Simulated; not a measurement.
# C3B2NH11, PBE: a self-consistent calculation at fixed positions

Program: an electronic-structure code (development build), plane waves with its own PAW datasets. The system is an isolated atom, molecule or cluster in a periodic box.

## Input

Lengths are in Å, energies in eV and positions fractional. Keys for the starting density, mixing and convergence are left out.

```yaml
crystal:
  lattice:
    - [11.655953, 0.0, 0.0]
    - [0.0, 14.131641, 0.0]
    - [0.0, 0.0, 13.887588]
  atoms:
    - { symbol: C, position: [0.521425972, 0.637951406, 0.506063692] }
    - { symbol: C, position: [0.541451414, 0.551224924, 0.526322391] }
    - { symbol: B, position: [0.458787735, 0.482671047, 0.46917376] }
    - { symbol: "N", position: [0.495117466, 0.449419761, 0.362179191] }
    - { symbol: B, position: [0.537166878, 0.523306868, 0.636013532] }
    - { symbol: C, position: [0.521022219, 0.349773808, 0.371370756] }
    - { symbol: H, position: [0.552460509, 0.675183511, 0.433689857] }
    - { symbol: H, position: [0.440483609, 0.6662518, 0.505599534] }
    - { symbol: H, position: [0.575684829, 0.69411312, 0.555538151] }
    - { symbol: H, position: [0.629143727, 0.533579588, 0.49894674] }
    - { symbol: H, position: [0.370856273, 0.473163014, 0.499822917] }
    - { symbol: H, position: [0.56274584, 0.492406888, 0.334039498] }
    - { symbol: H, position: [0.523787122, 0.454718007, 0.66378678] }
    - { symbol: H, position: [0.549576223, 0.590771162, 0.688737638] }
    - { symbol: H, position: [0.533408263, 0.319595445, 0.311262362] }
    - { symbol: H, position: [0.466564126, 0.30588688, 0.416142836] }
    - { symbol: H, position: [0.609095578, 0.346888757, 0.418102094] }
kpoints:
  mp_grid: { grid: [1, 1, 1], shift: [0.0, 0.0, 0.0] }
magnetization:
  spin_polarized: false
scf:
  occupations: { method: fermi_dirac }
  lower_state_search: "off"
hamiltonian:
  pseudopotentials: { kind: paw }
  xc: pbe
basis:
  ecutwfc: 420
```

## Result

- Free energy: -1620.6634 eV per cell, -95.3331 eV per atom (its zero depends on the PAW datasets)
- Energy extrapolated to zero smearing: -1620.6634 eV per cell
- Valence electrons: 34
- k-points at the start of the run: 1
- Spin: not polarised

Electrons near each atom are the smooth valence density's integral over a sphere (radii in Å: C 1.06, B 1.15, N 1.02, H 0.66). The spheres may overlap, only waves up to 11 Å⁻¹ are summed, and the values aren't ionic charges.

| Atom | Electrons |
|---|---|
| C 1 | 4.92 |
| C 2 | 5.02 |
| B 3 | 3.43 |
| N 4 | 5.30 |
| B 5 | 3.43 |
| C 6 | 4.77 |
| H 7 | 0.78 |
| H 8 | 0.97 |
| H 9 | 0.75 |
| H 10 | 0.83 |
| H 11 | 0.86 |
| H 12 | 0.87 |
| H 13 | 0.92 |
| H 14 | 0.78 |
| H 15 | 1.09 |
| H 16 | 0.88 |
| H 17 | 0.77 |

Long-wave Fourier components of the smooth valence density, as its integral over the cell times exp(-iG·r), in electrons:

| h k l | d, Å | Re | Im |
|---|---|---|---|
| 0 1 0 | 14.132 | -26.2 | -0.07 |
| 0 0 1 | 13.888 | -26.5 | -5.15 |
| 1 0 0 | 11.656 | -31.2 | 3.54 |
| 0 1 1 | 9.905 | 14.2 | 1.34 |
| 0 1 -1 | 9.905 | 26.2 | -4.76 |
| 1 1 0 | 8.992 | 23.2 | -2.31 |
| 1 -1 0 | 8.992 | 24.8 | -2.52 |
| 1 0 1 | 8.928 | 23.8 | 2.36 |
| 1 0 -1 | 8.928 | 24.5 | -7.44 |
| 1 1 1 | 7.548 | -11.4 | -0.47 |
| 1 1 -1 | 7.548 | -23.7 | 7.03 |
| 1 -1 1 | 7.548 | -24.3 | -2.01 |
| 1 -1 -1 | 7.548 | -14.2 | 2.18 |
| 0 2 0 | 7.066 | 10.4 | -0.02 |

This state isn't known to be the ground state.
